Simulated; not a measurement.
# BiSe, r2SCAN: a self-consistent calculation at fixed positions

Program: an electronic-structure code (development build), plane waves with its own PAW datasets. The cell matches entry 9008603 of the Crystallography Open Database, at 1.045 times its volume per atom.

## Input

Lengths are in Å, energies in eV and positions fractional. Keys for the starting density, mixing and convergence are left out.

```yaml
crystal:
  lattice:
    - [0.0, 3.039151, 3.039151]
    - [3.039151, 0.0, 3.039151]
    - [3.039151, 3.039151, 0.0]
  atoms:
    - { symbol: Bi, position: [0.0, 0.0, 0.0] }
    - { symbol: Se, position: [0.5, 0.5, 0.5] }
kpoints:
  mp_grid: { grid: [5, 5, 5], shift: [0.0, 0.0, 0.0] }
magnetization:
  spin_polarized: false
scf:
  occupations: { method: gaussian, width: 0.0181 }
  lower_state_search: "off"
hamiltonian:
  pseudopotentials: { kind: paw }
  xc: r2scan
basis:
  ecutwfc: 500
```

## Result

- Free energy: -17889.3548 eV per cell, -8944.6774 eV per atom (its zero depends on the PAW datasets)
- Energy extrapolated to zero smearing: -17889.3539 eV per cell
- Valence electrons: 31
- k-points at the start of the run: 10
- Spin: not polarised

Electrons near each atom are the smooth valence density's integral over a sphere (radii in Å: Bi 1.40, Se 1.40). The spheres may overlap, only waves up to 11 Å⁻¹ are summed, and the values aren't ionic charges.

| Atom | Electrons |
|---|---|
| Bi 1 | 12.69 |
| Se 2 | 14.92 |

Long-wave Fourier components of the smooth valence density, as the integral over the cell of the density times exp(-iG·r), in electrons:

| h k l | d, Å | Re | Im |
|---|---|---|---|
| 0 0 1 | 3.509 | -2.79 | 0.00 |
| 0 1 0 | 3.509 | -2.79 | 0.00 |
| 1 0 0 | 3.509 | -2.79 | 0.00 |
| 1 1 1 | 3.509 | -2.79 | 0.00 |
| 0 1 1 | 3.039 | 18.9 | 0.00 |
| 1 0 1 | 3.039 | 18.9 | 0.00 |
| 1 1 0 | 3.039 | 18.9 | 0.00 |
| 0 1 -1 | 2.149 | 13.3 | 0.00 |
| 1 0 -1 | 2.149 | 13.3 | 0.00 |
| 1 1 2 | 2.149 | 13.3 | 0.00 |
| 1 -1 0 | 2.149 | 13.3 | 0.00 |
| 1 2 1 | 2.149 | 13.3 | 0.00 |
| 2 1 1 | 2.149 | 13.3 | 0.00 |
| 0 1 2 | 1.833 | -3.36 | 0.00 |

This state isn't known to be the ground state.
